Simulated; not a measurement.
# Cu4Cl4O2Pt, r2SCAN: a self-consistent calculation at fixed positions

Program: an electronic-structure code (development build), plane waves with its own PAW datasets. The cell is a crystal's, with a point defect. It was generated, and needn't be a real material.

## Input

Lengths are in Å, energies in eV and positions fractional. Keys for the starting density, mixing and convergence are left out.

```yaml
crystal:
  lattice:
    - [-3.87894, 4.969325, 0.010334]
    - [3.844953, -0.016006, 4.866906]
    - [3.881454, 4.971281, -0.043942]
  atoms:
    - { symbol: Cu, position: [0.488594, 0.007868, 0.511354] }
    - { symbol: Cu, position: [0.482815, 0.972699, 0.007009] }
    - { symbol: Cu, position: [0.985901, 0.479696, 0.512061] }
    - { symbol: Cu, position: [0.486139, 0.493434, 0.505959] }
    - { symbol: Cl, position: [0.331174, 0.675461, 0.893534] }
    - { symbol: Cl, position: [0.943976, 0.86267, 0.333774] }
    - { symbol: Cl, position: [0.684086, 0.372988, 0.05267] }
    - { symbol: Cl, position: [0.071729, 0.181468, 0.669526] }
    - { symbol: O, position: [0.632314, 0.32776, 0.619496] }
    - { symbol: O, position: [0.392995, 0.777044, 0.327351] }
    - { symbol: Pt, position: [0.771397, 0.791089, 0.747625] }
kpoints:
  mp_grid: { grid: [4, 4, 4], shift: [0.0, 0.5, 0.0] }
magnetization:
  spin_polarized: false
scf:
  occupations: { method: methfessel_paxton, width: 0.1187 }
  lower_state_search: "off"
hamiltonian:
  pseudopotentials: { kind: paw }
  xc: r2scan
basis:
  ecutwfc: 500
```

## Result

- Free energy: -44529.8416 eV per cell, -4048.1674 eV per atom (its zero depends on the PAW datasets)
- Energy extrapolated to zero smearing: -44529.8421 eV per cell
- Valence electrons: 134
- k-points at the start of the run: 32
- Spin: not polarised

Electrons near each atom are the smooth valence density's integral over a sphere (radii in Å: Cu 1.40, Cl 1.28, O 0.95, Pt 1.40). The spheres may overlap, only waves up to 11 Å⁻¹ are summed, and the values aren't ionic charges.

| Atom | Electrons |
|---|---|
| Cu 1 | 18.44 |
| Cu 2 | 19.10 |
| Cu 3 | 18.92 |
| Cu 4 | 19.16 |
| Cl 5 | 6.41 |
| Cl 6 | 6.30 |
| Cl 7 | 6.30 |
| Cl 8 | 6.55 |
| O 9 | 5.74 |
| O 10 | 5.70 |
| Pt 11 | 17.15 |

Long-wave Fourier components of the smooth valence density, as its integral over the cell times exp(-iG·r), in electrons:

| h k l | d, Å | Re | Im |
|---|---|---|---|
| 0 0 1 | 5.224 | -36.8 | 17.9 |
| 1 0 0 | 5.203 | -34.8 | 12.2 |
| 1 -1 0 | 5.170 | -21.2 | 1.05 |
| 0 1 1 | 5.152 | 24.2 | 6.21 |
| 1 0 1 | 4.970 | -16.5 | 1.31 |
| 0 1 0 | 4.894 | 1.59 | 14.1 |
| 1 -1 -1 | 3.880 | -1.12 | -10.5 |
| 1 -1 1 | 3.499 | -7.00 | 14.0 |
| 1 1 1 | 3.475 | -0.45 | -14.2 |
| 1 0 -1 | 3.062 | 8.40 | -2.98 |
| 0 1 2 | 3.059 | -25.1 | -11.7 |
| 2 -1 0 | 3.058 | 22.7 | 14.0 |
| 1 -2 -1 | 3.019 | -5.85 | 3.10 |
| 1 0 2 | 2.920 | -24.5 | -7.55 |

This state isn't known to be the ground state.
